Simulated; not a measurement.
# K2NaCl6Mo, r2SCAN +U: a self-consistent calculation at fixed positions

Program: an electronic-structure code (development build), plane waves with its own PAW datasets. The cell is a known structure type with other elements put in, at an estimated volume. It was generated, and needn't be a real material.

## Input

Lengths are in Å, energies in eV and positions fractional. Keys for the starting density, mixing and convergence are left out.

```yaml
crystal:
  lattice:
    - [0.0, 4.853331, 4.853331]
    - [4.853331, 0.0, 4.853331]
    - [4.853331, 4.853331, 0.0]
  atoms:
    - { symbol: K, position: [0.25, 0.25, 0.25], spin: 0.0 }
    - { symbol: K, position: [0.75, 0.75, 0.75], spin: 0.0 }
    - { symbol: Na, position: [0.5, 0.5, 0.5], spin: 0.0 }
    - { symbol: Cl, position: [0.76, 0.24, 0.24], spin: 0.0 }
    - { symbol: Cl, position: [0.24, 0.76, 0.24], spin: 0.0 }
    - { symbol: Cl, position: [0.24, 0.76, 0.76], spin: 0.0 }
    - { symbol: Cl, position: [0.76, 0.24, 0.76], spin: 0.0 }
    - { symbol: Cl, position: [0.24, 0.24, 0.76], spin: 0.0 }
    - { symbol: Cl, position: [0.76, 0.76, 0.24], spin: 0.0 }
    - { symbol: Mo, position: [0.0, 0.0, 0.0], spin: 2.0 }
kpoints:
  mp_grid: { grid: [3, 3, 3], shift: [0.0, 0.0, 0.0] }
magnetization:
  spin_polarized: true
scf:
  occupations: { method: fermi_dirac, width: 0.0501 }
hamiltonian:
  pseudopotentials: { kind: paw }
  xc: r2scan
  hubbard:
    projectors: all-electron-ortho-atomic
    sites: [{ species: Mo, l: d, u_eff: 2.88 }]
    double_counting: amf
basis:
  ecutwfc: 500
```

## Result

- Free energy: -16060.4322 eV per cell, -1606.0432 eV per atom (its zero depends on the PAW datasets)
- Energy extrapolated to zero smearing: -16060.4322 eV per cell
- Valence electrons: 83
- k-points at the start of the run: 14 (the crystal's symmetry wasn't imposed)
- Spin: collinear
- Total spin moment of the cell: about 1.0 μB

Electrons near each atom are the smooth valence density's integral over a sphere (radii in Å: K 1.40, Na 1.40, Cl 1.28, Mo 1.40). The spheres may overlap, only waves up to 11 Å⁻¹ are summed, and the values aren't ionic charges. The spin moments are the program's own, from other spheres that don't overlap.

| Atom | Electrons | Spin moment, μB |
|---|---|---|
| K 1 | 7.80 | 0.00 |
| K 2 | 7.80 | 0.00 |
| Na 3 | 8.56 | 0.00 |
| Cl 4 | 6.36 | 0.05 |
| Cl 5 | 6.37 | 0.00 |
| Cl 6 | 6.36 | 0.05 |
| Cl 7 | 6.37 | 0.00 |
| Cl 8 | 6.37 | 0.00 |
| Cl 9 | 6.37 | 0.00 |
| Mo 10 | 12.88 | 0.59 |

Eigenvalues of the Hubbard occupation matrices (spin up; spin down):

- Mo 10 4d: 0.14 0.32 0.35 0.98 0.98; 0.15 0.15 0.34 0.36 0.98

Long-wave Fourier components of the smooth valence density, as its integral over the cell times exp(-iG·r), in electrons:

| h k l | d, Å | Re | Im |
|---|---|---|---|
| 1 1 1 | 5.604 | 5.62 | 0.00 |
| 0 0 1 | 5.604 | 5.62 | 0.00 |
| 0 1 0 | 5.604 | 5.62 | 0.00 |
| 1 0 0 | 5.604 | 5.62 | 0.00 |
| 0 1 1 | 4.853 | 15.7 | 0.00 |
| 1 0 1 | 4.853 | 15.7 | 0.00 |
| 1 1 0 | 4.853 | 15.7 | 0.00 |
| 1 1 2 | 3.432 | 18.5 | 0.00 |
| 1 2 1 | 3.432 | 18.5 | 0.00 |
| 1 -1 0 | 3.432 | 18.5 | 0.00 |
| 2 1 1 | 3.432 | 18.5 | 0.00 |
| 0 1 -1 | 3.432 | 18.5 | 0.00 |
| 1 0 -1 | 3.432 | 18.5 | 0.00 |
| 0 1 2 | 2.927 | 0.47 | 0.00 |

This state isn't known to be the ground state.
